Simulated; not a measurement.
# NbCuN2, B3LYP5: a self-consistent calculation at fixed positions

Program: an electronic-structure code (development build), plane waves with its own PAW datasets. The cell is a known structure type with other elements put in, then strained and with its atoms displaced. It was generated, and needn't be a real material.

## Input

Lengths are in Å, energies in eV and positions fractional. Keys for the starting density, mixing and convergence are left out.

```yaml
crystal:
  lattice:
    - [3.250898, 0.067297, 0.028132]
    - [-1.567168, 2.748049, -0.002825]
    - [0.013289, -1.830403, 5.651455]
  atoms:
    - { symbol: Nb, position: [0.496471, 0.012511, 0.502878], spin: 1.0 }
    - { symbol: Cu, position: [0.00814, 0.990864, 0.001733], spin: 1.0 }
    - { symbol: "N", position: [0.123333, 0.244378, 0.367006] }
    - { symbol: "N", position: [0.885134, 0.764461, 0.639045] }
kpoints:
  mp_grid: { grid: [4, 4, 2], shift: [0, 0, 0] }
magnetization:
  spin_polarized: true
scf:
  occupations: { method: fermi_dirac }
hamiltonian:
  pseudopotentials: { kind: paw }
  xc: b3lyp5
basis:
  ecutwfc: 420
```

## Result

The hybrid ran on the mesh above. Its free energy and density were then corrected to a 6×7×3 mesh, by adding the change that a BLYP run showed between the two meshes.

- Free energy: -11958.3059 eV per cell, -2989.5765 eV per atom (its zero depends on the PAW datasets)
- Valence electrons: 42
- k-points at the start of the run: 20
- Spin: collinear, with every site's spin moment under 0.01 μB

Electrons near each atom are the smooth valence density's integral over a sphere (radii in Å: Nb 1.40, Cu 1.40, N 1.02). The spheres may overlap, only waves up to 11 Å⁻¹ are summed, and the values aren't ionic charges.

| Atom | Electrons |
|---|---|
| Nb 1 | 12.05 |
| Cu 2 | 18.43 |
| N 3 | 5.19 |
| N 4 | 5.19 |

Long-wave Fourier components of the smooth valence density, as its integral over the cell times exp(-iG·r), in electrons:

| h k l | d, Å | Re | Im |
|---|---|---|---|
| 0 0 1 | 5.658 | 1.03 | 0.11 |
| 0 0 2 | 2.829 | 19.6 | -0.50 |
| 1 0 0 | 2.826 | 12.9 | -1.00 |
| 0 1 -1 | 2.740 | 12.7 | 1.28 |
| 1 -1 0 | 2.715 | 12.7 | -2.11 |
| 1 0 -1 | 2.692 | 19.9 | -0.32 |
| 0 1 0 | 2.648 | 19.8 | 0.33 |
| 1 -1 1 | 2.629 | 19.5 | -1.16 |
| 1 0 1 | 2.392 | 12.4 | -0.52 |
| 0 1 -2 | 2.317 | 12.1 | 0.74 |
| 1 -1 -1 | 2.299 | 12.0 | -0.77 |
| 1 0 -2 | 2.165 | 4.01 | -0.66 |
| 0 1 1 | 2.159 | 3.99 | 1.16 |
| 1 -1 2 | 2.151 | 3.99 | -1.71 |

This state isn't known to be the ground state.
